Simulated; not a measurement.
# K3RbP4H8O8, r2SCAN: a self-consistent calculation at fixed positions

Program: an electronic-structure code (development build), plane waves with its own PAW datasets. The cell is a crystal's, with a point defect. It was generated, and needn't be a real material.

## Input

Lengths are in Å, energies in eV and positions fractional. Keys for the starting density, mixing and convergence are left out.

```yaml
crystal:
  lattice:
    - [7.456384, 7.408628, 0.051047]
    - [3.569534, -3.545267, 0.065325]
    - [3.08448, 0.104121, -6.427313]
  atoms:
    - { symbol: K, position: [0.32694, 0.356507, 0.744847] }
    - { symbol: Rb, position: [0.816715, 0.363709, 0.745179] }
    - { symbol: K, position: [0.176146, 0.649288, 0.24533] }
    - { symbol: K, position: [0.676617, 0.645123, 0.251365] }
    - { symbol: P, position: [0.088292, 0.83804, 0.748523] }
    - { symbol: P, position: [0.587627, 0.828233, 0.74812] }
    - { symbol: P, position: [0.410377, 0.183855, 0.230528] }
    - { symbol: P, position: [0.913385, 0.18549, 0.244227] }
    - { symbol: H, position: [0.472691, 0.820377, 0.885644] }
    - { symbol: H, position: [0.976369, 0.823658, 0.886317] }
    - { symbol: H, position: [0.088731, 0.039266, 0.607328] }
    - { symbol: H, position: [0.595643, 0.042046, 0.615336] }
    - { symbol: H, position: [0.025327, 0.197911, 0.099021] }
    - { symbol: H, position: [0.521442, 0.178819, 0.111967] }
    - { symbol: H, position: [0.402544, 0.945303, 0.387995] }
    - { symbol: H, position: [0.904877, 0.958492, 0.37814] }
    - { symbol: O, position: [0.200365, 0.833983, 0.837792] }
    - { symbol: O, position: [0.701668, 0.831326, 0.842958] }
    - { symbol: O, position: [0.088187, 0.610127, 0.654068] }
    - { symbol: O, position: [0.585073, 0.611896, 0.658625] }
    - { symbol: O, position: [0.303107, 0.163133, 0.162804] }
    - { symbol: O, position: [0.798322, 0.177134, 0.149647] }
    - { symbol: O, position: [0.422747, 0.394249, 0.338878] }
    - { symbol: O, position: [0.922843, 0.406451, 0.332188] }
kpoints:
  mp_grid: { grid: [2, 4, 3], shift: [0.5, 0.0, 0.0] }
magnetization:
  spin_polarized: false
scf:
  occupations: { method: fermi_dirac }
  lower_state_search: "off"
hamiltonian:
  pseudopotentials: { kind: paw }
  xc: r2scan
basis:
  ecutwfc: 500
```

## Result

- Free energy: -15627.3613 eV per cell, -651.1401 eV per atom (its zero depends on the PAW datasets)
- Energy extrapolated to zero smearing: -15627.3613 eV per cell
- Valence electrons: 112
- k-points at the start of the run: 12
- Spin: not polarised

Electrons near each atom are the smooth valence density's integral over a sphere (radii in Å: K 1.40, Rb 1.40, P 1.39, H 0.66, O 0.95). The spheres may overlap, only waves up to 11 Å⁻¹ are summed, and the values aren't ionic charges.

| Atom | Electrons |
|---|---|
| K 1 | 7.83 |
| Rb 2 | 7.51 |
| K 3 | 7.84 |
| K 4 | 7.84 |
| P 5 | 8.46 |
| P 6 | 8.62 |
| P 7 | 9.02 |
| P 8 | 8.33 |
| H 9 | 0.90 |
| H 10 | 0.92 |
| H 11 | 0.97 |
| H 12 | 0.99 |
| H 13 | 0.89 |
| H 14 | 0.97 |
| H 15 | 0.84 |
| H 16 | 0.94 |
| O 17 | 5.91 |
| O 18 | 5.86 |
| O 19 | 5.94 |
| O 20 | 6.03 |
| O 21 | 6.08 |
| O 22 | 5.84 |
| O 23 | 5.91 |
| O 24 | 5.99 |

Long-wave Fourier components of the smooth valence density, as its integral over the cell times exp(-iG·r), in electrons:

| h k l | d, Å | Re | Im |
|---|---|---|---|
| 1 0 0 | 9.943 | -0.65 | 0.00 |
| 0 0 1 | 6.465 | 0.53 | -0.41 |
| 1 0 1 | 6.462 | 0.07 | -0.09 |
| 2 0 0 | 4.971 | -12.9 | -0.94 |
| 0 1 0 | 4.803 | -13.0 | 1.06 |
| 1 0 -1 | 4.760 | -0.07 | 0.98 |
| 2 0 1 | 4.756 | 3.94 | -0.16 |
| 0 1 1 | 4.560 | -4.45 | 0.29 |
| 1 -1 0 | 4.487 | 0.21 | -1.39 |
| 1 1 1 | 4.389 | -0.48 | 0.42 |
| 1 1 0 | 4.179 | -0.25 | 0.06 |
| 1 -1 -1 | 3.937 | -0.05 | -1.26 |
| 2 1 1 | 3.628 | 0.37 | 0.51 |
| 2 -1 0 | 3.622 | -44.0 | 0.89 |

This state isn't known to be the ground state.
